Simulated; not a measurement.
# PrCu2As, r2SCAN: a self-consistent calculation at fixed positions

Program: an electronic-structure code (development build), plane waves with its own PAW datasets. The cell is a known structure type with other elements put in, then strained and with its atoms displaced. It was generated, and needn't be a real material.

## Input

Lengths are in Å, energies in eV and positions fractional. Keys for the starting density, mixing and convergence are left out.

```yaml
crystal:
  lattice:
    - [0.062596, 3.521958, 3.420175]
    - [3.326015, 0.170007, 3.312764]
    - [3.450402, 3.538934, 0.04562]
  atoms:
    - { symbol: Pr, position: [0.518213, 0.498049, 0.450333] }
    - { symbol: Cu, position: [0.295528, 0.212325, 0.24918] }
    - { symbol: Cu, position: [0.762066, 0.775385, 0.749094] }
    - { symbol: As, position: [0.979471, 0.976303, 0.04341] }
kpoints:
  mp_grid: { grid: [5, 5, 5], shift: [0.0, 0.0, 0.5] }
magnetization:
  spin_polarized: false
scf:
  occupations: { method: gaussian, width: 0.036 }
  lower_state_search: standard
hamiltonian:
  pseudopotentials: { kind: paw }
  xc: r2scan
basis:
  ecutwfc: 500
```

## Result

- Free energy: -25074.9307 eV per cell, -6268.7327 eV per atom (its zero depends on the PAW datasets)
- Energy extrapolated to zero smearing: -25074.9266 eV per cell
- Valence electrons: 66
- k-points at the start of the run: 63
- Spin: not polarised

Electrons near each atom are the smooth valence density's integral over a sphere (radii in Å: Pr 1.40, Cu 1.40, As 1.40). The spheres may overlap, only waves up to 11 Å⁻¹ are summed, and the values aren't ionic charges.

| Atom | Electrons |
|---|---|
| Pr 1 | 10.52 |
| Cu 2 | 18.48 |
| Cu 3 | 18.47 |
| As 4 | 13.94 |

Long-wave Fourier components of the smooth valence density, as its integral over the cell times exp(-iG·r), in electrons:

| h k l | d, Å | Re | Im |
|---|---|---|---|
| 1 1 1 | 4.007 | 1.18 | -1.18 |
| 0 0 1 | 3.939 | 3.97 | -5.55 |
| 1 0 0 | 3.913 | 0.67 | 3.00 |
| 0 1 0 | 3.750 | 10.3 | 1.86 |
| 1 0 1 | 3.439 | -12.9 | 5.15 |
| 0 1 1 | 3.353 | -13.2 | -0.54 |
| 1 1 0 | 3.341 | -13.4 | 6.56 |
| 1 1 2 | 2.470 | 37.9 | -3.74 |
| 2 1 1 | 2.453 | 37.4 | -6.69 |
| 1 0 -1 | 2.391 | 36.4 | -3.03 |
| 0 1 -1 | 2.343 | 35.9 | 3.16 |
| 1 2 1 | 2.343 | 35.9 | -0.35 |
| 1 -1 0 | 2.337 | 35.5 | -5.91 |
| 2 1 2 | 2.119 | 4.55 | -2.09 |

This state isn't known to be the ground state.
